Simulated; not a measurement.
# Au4Lu4, PBE: a self-consistent calculation at fixed positions

Program: an electronic-structure code (development build), plane waves with its own PAW datasets. The cell is strained, with displaced atoms. It was generated, and needn't be a real material.

## Input

Lengths are in Å, energies in eV and positions fractional. Keys for the starting density, mixing and convergence are left out.

```yaml
crystal:
  lattice:
    - [6.757493, 3.358228, -0.042167]
    - [-0.044353, 6.805162, -0.123061]
    - [0.009682, -0.061531, 3.292708]
  atoms:
    - { symbol: Au, position: [0.995811, 0.002647, 0.010936] }
    - { symbol: Au, position: [0.001523, 0.496123, 0.024379] }
    - { symbol: Au, position: [0.504096, 0.249704, 0.013626] }
    - { symbol: Au, position: [0.496477, 0.750282, 0.97953] }
    - { symbol: Lu, position: [0.249104, 0.116818, 0.497872] }
    - { symbol: Lu, position: [0.23917, 0.626203, 0.524435] }
    - { symbol: Lu, position: [0.751277, 0.37115, 0.519324] }
    - { symbol: Lu, position: [0.752492, 0.874594, 0.523359] }
kpoints:
  mp_grid: { grid: [3, 3, 6], shift: [0.0, 0.5, 0.0] }
magnetization:
  spin_polarized: false
scf:
  occupations: { method: fermi_dirac }
  lower_state_search: "off"
hamiltonian:
  pseudopotentials: { kind: paw }
  xc: pbe
basis:
  ecutwfc: 420
```

## Result

- Free energy: -111532.3844 eV per cell, -13941.5480 eV per atom (its zero depends on the PAW datasets)
- Energy extrapolated to zero smearing: -111532.3090 eV per cell
- Valence electrons: 176
- k-points at the start of the run: 28
- Spin: not polarised

Electrons near each atom are the smooth valence density's integral over a sphere (radii in Å: Au 1.40, Lu 1.40). The spheres may overlap, only waves up to 11 Å⁻¹ are summed, and the values aren't ionic charges.

| Atom | Electrons |
|---|---|
| Au 1 | 18.11 |
| Au 2 | 18.08 |
| Au 3 | 18.05 |
| Au 4 | 18.06 |
| Lu 5 | 23.05 |
| Lu 6 | 23.06 |
| Lu 7 | 23.07 |
| Lu 8 | 23.06 |

Long-wave Fourier components of the smooth valence density, as its integral over the cell times exp(-iG·r), in electrons:

| h k l | d, Å | Re | Im |
|---|---|---|---|
| 1 0 0 | 6.779 | 2.22 | 0.40 |
| 0 1 0 | 6.111 | 1.32 | -0.07 |
| 1 1 0 | 6.048 | 1.15 | 0.43 |
| 1 -1 0 | 3.787 | -2.55 | -0.42 |
| 2 1 0 | 3.742 | -0.98 | 1.92 |
| 1 2 0 | 3.401 | -21.6 | -3.16 |
| 2 0 0 | 3.390 | -21.6 | -1.50 |
| 0 0 1 | 3.291 | -21.5 | 5.12 |
| 0 2 0 | 3.055 | 0.57 | 0.26 |
| 2 2 0 | 3.024 | -3.92 | 0.43 |
| 1 0 1 | 2.967 | -3.80 | -2.55 |
| 1 0 -1 | 2.954 | 0.45 | 3.14 |
| 0 1 -1 | 2.941 | 3.91 | -0.12 |
| 1 1 -1 | 2.928 | 0.40 | -2.79 |

This state isn't known to be the ground state.
